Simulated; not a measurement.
# YCs3Cl6, Hartree-Fock: a self-consistent calculation at fixed positions

Program: an electronic-structure code (development build), plane waves with its own PAW datasets. The cell is a known structure type with other elements put in, at an estimated volume. It was generated, and needn't be a real material.

## Input

Lengths are in Å, energies in eV and positions fractional. Keys for the starting density, mixing and convergence are left out.

```yaml
crystal:
  lattice:
    - [0.0, 7.734541, 0.0]
    - [7.734541, 0.0, 0.0]
    - [3.867271, 3.867271, -5.489392]
  atoms:
    - { symbol: "Y", position: [0.0, 0.0, 0.0] }
    - { symbol: Cs, position: [0.5, 0.5, 0.0] }
    - { symbol: Cl, position: [0.0, 0.29, 0.0] }
    - { symbol: Cl, position: [0.29, 0.0, 0.0] }
    - { symbol: Cl, position: [0.0, 0.71, 0.0] }
    - { symbol: Cl, position: [0.71, 0.0, 0.0] }
    - { symbol: Cl, position: [0.21, 0.21, 0.58] }
    - { symbol: Cl, position: [0.79, 0.79, 0.42] }
    - { symbol: Cs, position: [0.75, 0.25, 0.5] }
    - { symbol: Cs, position: [0.25, 0.75, 0.5] }
kpoints:
  mp_grid: { grid: [2, 2, 2], shift: [0, 0, 0] }
magnetization:
  spin_polarized: false
scf:
  occupations: { method: fermi_dirac }
hamiltonian:
  pseudopotentials: { kind: paw }
  xc: hf
basis:
  ecutwfc: 420
```

## Result

The hybrid ran on the mesh above. Its free energy and density were then corrected to a 3×3×4 mesh, by adding the change that a PBE run showed between the two meshes.

- Free energy: -27028.4637 eV per cell, -2702.8464 eV per atom (its zero depends on the PAW datasets)
- Valence electrons: 80
- k-points at the start of the run: 4
- Spin: not polarised

Electrons near each atom are the smooth valence density's integral over a sphere (radii in Å: Y 1.40, Cs 1.40, Cl 1.28). The spheres may overlap, only waves up to 11 Å⁻¹ are summed, and the values aren't ionic charges.

| Atom | Electrons |
|---|---|
| Y 1 | 9.88 |
| Cs 2 | 6.66 |
| Cl 3 | 6.50 |
| Cl 4 | 6.50 |
| Cl 5 | 6.50 |
| Cl 6 | 6.50 |
| Cl 7 | 6.44 |
| Cl 8 | 6.44 |
| Cs 9 | 6.69 |
| Cs 10 | 6.69 |

Long-wave Fourier components of the smooth valence density, as its integral over the cell times exp(-iG·r), in electrons:

| h k l | d, Å | Re | Im |
|---|---|---|---|
| 0 1 1 | 6.323 | 14.5 | 0.00 |
| 0 1 0 | 6.323 | 14.5 | 0.00 |
| 1 0 0 | 6.323 | 14.5 | 0.00 |
| 1 0 1 | 6.323 | 14.5 | 0.00 |
| 0 0 1 | 5.489 | 15.4 | 0.00 |
| 1 1 1 | 5.469 | 7.92 | 0.00 |
| 1 -1 0 | 5.469 | 7.92 | 0.00 |
| 1 -1 -1 | 3.874 | 6.94 | 0.00 |
| 1 1 0 | 3.874 | 6.94 | 0.00 |
| 1 1 2 | 3.874 | 6.94 | 0.00 |
| 1 -1 1 | 3.874 | 6.94 | 0.00 |
| 0 2 1 | 3.867 | 30.9 | 0.00 |
| 2 0 1 | 3.867 | 30.9 | 0.00 |
| 0 1 2 | 3.308 | 2.83 | 0.00 |

This state isn't known to be the ground state.
